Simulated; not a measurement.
# Lu6Sb2Fe, PBE: a self-consistent calculation at fixed positions

Program: an electronic-structure code (development build), plane waves with its own PAW datasets. The cell is strained, with displaced atoms. It was generated, and needn't be a real material.

## Input

Lengths are in Å, energies in eV and positions fractional. Keys for the starting density, mixing and convergence are left out.

```yaml
crystal:
  lattice:
    - [7.952395, 0.000532, -0.00026]
    - [-3.975736, 6.885167, -0.000174]
    - [-0.000134, -0.000181, 4.095391]
  atoms:
    - { symbol: Lu, position: [0.590472, 0.013021, 0.501346] }
    - { symbol: Lu, position: [0.385609, 0.385032, 0.504775] }
    - { symbol: Lu, position: [0.989432, 0.607862, 0.545353] }
    - { symbol: Sb, position: [0.31755, 0.676535, 0.986484] }
    - { symbol: Sb, position: [0.676492, 0.35209, 0.994687] }
    - { symbol: Lu, position: [0.254204, 0.98763, 0.97406] }
    - { symbol: Lu, position: [0.764, 0.766217, 0.051778] }
    - { symbol: Lu, position: [0.994745, 0.196366, 0.967751] }
    - { symbol: Fe, position: [0.000934, 0.987037, 0.522616] }
kpoints:
  mp_grid: { grid: [3, 3, 5], shift: [0.0, 0.0, 0.5] }
magnetization:
  spin_polarized: false
scf:
  occupations: { method: methfessel_paxton, width: 0.0736 }
  lower_state_search: "off"
hamiltonian:
  pseudopotentials: { kind: paw }
  xc: pbe
basis:
  ecutwfc: 420
```

## Result

- Free energy: -105847.7420 eV per cell, -11760.8602 eV per atom (its zero depends on the PAW datasets)
- Energy extrapolated to zero smearing: -105847.7413 eV per cell
- Valence electrons: 196
- k-points at the start of the run: 23
- Spin: not polarised

Electrons near each atom are the smooth valence density's integral over a sphere (radii in Å: Lu 1.40, Sb 1.40, Fe 1.40). The spheres may overlap, only waves up to 11 Å⁻¹ are summed, and the values aren't ionic charges.

| Atom | Electrons |
|---|---|
| Lu 1 | 22.82 |
| Lu 2 | 22.79 |
| Lu 3 | 22.88 |
| Sb 4 | 13.31 |
| Sb 5 | 13.32 |
| Lu 6 | 23.03 |
| Lu 7 | 22.99 |
| Lu 8 | 23.03 |
| Fe 9 | 15.79 |

Long-wave Fourier components of the smooth valence density, as its integral over the cell times exp(-iG·r), in electrons:

| h k l | d, Å | Re | Im |
|---|---|---|---|
| 1 0 0 | 6.887 | 14.2 | -0.86 |
| 1 -1 0 | 6.886 | 13.7 | -8.40 |
| 0 1 0 | 6.885 | 21.6 | 2.79 |
| 0 0 1 | 4.095 | 8.04 | 10.5 |
| 2 -1 0 | 3.976 | 2.96 | -1.50 |
| 1 1 0 | 3.976 | -5.77 | 7.82 |
| 1 -2 0 | 3.975 | -12.7 | 15.2 |
| 1 0 -1 | 3.520 | 0.96 | -8.36 |
| 0 1 -1 | 3.520 | 7.11 | 3.83 |
| 1 -1 -1 | 3.520 | 6.28 | 10.2 |
| 1 -1 1 | 3.520 | 11.9 | -4.80 |
| 1 0 1 | 3.520 | 19.5 | 9.92 |
| 0 1 1 | 3.520 | 18.4 | 4.83 |
| 2 0 0 | 3.443 | 10.0 | 8.84 |

This state isn't known to be the ground state.
